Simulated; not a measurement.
# GeBaBH, PBE: a self-consistent calculation at fixed positions

Program: an electronic-structure code (development build), plane waves with its own PAW datasets. The cell is a known structure type with other elements put in, then strained and with its atoms displaced. It was generated, and needn't be a real material.

## Input

Lengths are in Å, energies in eV and positions fractional. Keys for the starting density, mixing and convergence are left out.

```yaml
crystal:
  lattice:
    - [2.132506, 3.624965, -0.064016]
    - [-2.065432, 3.58624, -0.038537]
    - [-0.030505, -0.070889, 5.133276]
  atoms:
    - { symbol: Ge, position: [0.322177, 0.333978, 0.446155] }
    - { symbol: Ba, position: [0.999918, 0.995452, 0.996191] }
    - { symbol: B, position: [0.669908, 0.668469, 0.535508] }
    - { symbol: H, position: [0.662925, 0.665157, 0.868065] }
kpoints:
  mp_grid: { grid: [5, 5, 4], shift: [0.5, 0.0, 0.0] }
magnetization:
  spin_polarized: false
scf:
  occupations: { method: fermi_dirac }
  lower_state_search: "off"
hamiltonian:
  pseudopotentials: { kind: paw }
  xc: pbe
basis:
  ecutwfc: 420
```

## Result

- Free energy: -10416.1159 eV per cell, -2604.0290 eV per atom (its zero depends on the PAW datasets)
- Energy extrapolated to zero smearing: -10416.1139 eV per cell
- Valence electrons: 28
- k-points at the start of the run: 51
- Spin: not polarised

Electrons near each atom are the smooth valence density's integral over a sphere (radii in Å: Ge 1.40, Ba 1.40, B 1.15, H 0.66). The spheres may overlap, only waves up to 11 Å⁻¹ are summed, and the values aren't ionic charges.

| Atom | Electrons |
|---|---|
| Ge 1 | 12.84 |
| Ba 2 | 7.41 |
| B 3 | 2.29 |
| H 4 | 0.64 |

Long-wave Fourier components of the smooth valence density, as its integral over the cell times exp(-iG·r), in electrons:

| h k l | d, Å | Re | Im |
|---|---|---|---|
| 0 0 1 | 5.131 | -6.40 | -2.71 |
| 1 0 0 | 3.656 | -1.32 | -7.48 |
| 1 1 0 | 3.604 | -2.67 | 6.88 |
| 0 1 0 | 3.599 | -2.07 | -6.94 |
| 1 0 -1 | 3.013 | 11.5 | 6.39 |
| 1 1 -1 | 2.989 | 5.47 | -8.32 |
| 0 1 -1 | 2.952 | 11.7 | 5.91 |
| 1 0 1 | 2.944 | 3.99 | 8.53 |
| 0 1 1 | 2.941 | 4.69 | 8.54 |
| 1 1 1 | 2.911 | 11.9 | -5.25 |
| 0 0 2 | 2.566 | 9.90 | 5.79 |
| 1 0 -2 | 2.125 | -5.48 | -2.70 |
| 1 1 -2 | 2.118 | 1.49 | 7.26 |
| 2 1 0 | 2.102 | 9.66 | 1.08 |

This state isn't known to be the ground state.
